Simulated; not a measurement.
# Tl2Sn2, r2SCAN: a self-consistent calculation at fixed positions

Program: an electronic-structure code (development build), plane waves with its own PAW datasets. The cell is strained, with displaced atoms. It was generated, and needn't be a real material.

## Input

Lengths are in Å, energies in eV and positions fractional. Keys for the starting density, mixing and convergence are left out.

```yaml
crystal:
  lattice:
    - [5.193464, 0.069594, 0.024029]
    - [0.069594, 5.184875, -0.052214]
    - [0.020565, -0.044686, 4.580192]
  atoms:
    - { symbol: Tl, position: [0.514194, 0.484217, 0.990794] }
    - { symbol: Sn, position: [0.998567, 0.489724, 0.491532] }
    - { symbol: Sn, position: [0.496358, 0.999046, 0.516272] }
    - { symbol: Tl, position: [0.9969, 0.005676, 0.993815] }
kpoints:
  mp_grid: { grid: [4, 4, 4], shift: [0.0, 0.5, 0.5] }
magnetization:
  spin_polarized: false
scf:
  occupations: { method: cold, width: 0.0869 }
  lower_state_search: "off"
hamiltonian:
  pseudopotentials: { kind: paw }
  xc: r2scan
basis:
  ecutwfc: 500
```

## Result

- Free energy: -34993.6998 eV per cell, -8748.4250 eV per atom (its zero depends on the PAW datasets)
- Energy extrapolated to zero smearing: -34993.6999 eV per cell
- Valence electrons: 54
- k-points at the start of the run: 32
- Spin: not polarised

Electrons near each atom are the smooth valence density's integral over a sphere (radii in Å: Tl 1.40, Sn 1.40). The spheres may overlap, only waves up to 11 Å⁻¹ are summed, and the values aren't ionic charges.

| Atom | Electrons |
|---|---|
| Tl 1 | 11.24 |
| Sn 2 | 12.04 |
| Sn 3 | 12.04 |
| Tl 4 | 11.24 |

Long-wave Fourier components of the smooth valence density, as its integral over the cell times exp(-iG·r), in electrons:

| h k l | d, Å | Re | Im |
|---|---|---|---|
| 1 0 0 | 5.192 | 0.04 | 0.95 |
| 0 1 0 | 5.183 | 0.07 | -2.04 |
| 0 0 1 | 4.579 | -2.10 | 1.45 |
| 1 1 0 | 3.718 | -2.19 | -1.03 |
| 1 -1 0 | 3.619 | -2.37 | -0.73 |
| 0 1 -1 | 3.466 | 0.04 | -1.79 |
| 1 0 1 | 3.451 | -0.02 | -0.55 |
| 1 0 -1 | 3.418 | 0.02 | 2.52 |
| 0 1 1 | 3.398 | 0.07 | 0.72 |
| 1 1 -1 | 2.897 | 28.9 | 0.50 |
| 1 1 1 | 2.876 | 28.7 | 1.01 |
| 1 -1 1 | 2.869 | 28.6 | -0.92 |
| 1 -1 -1 | 2.812 | 27.8 | -1.38 |
| 2 0 0 | 2.596 | 25.7 | -0.35 |

This state isn't known to be the ground state.
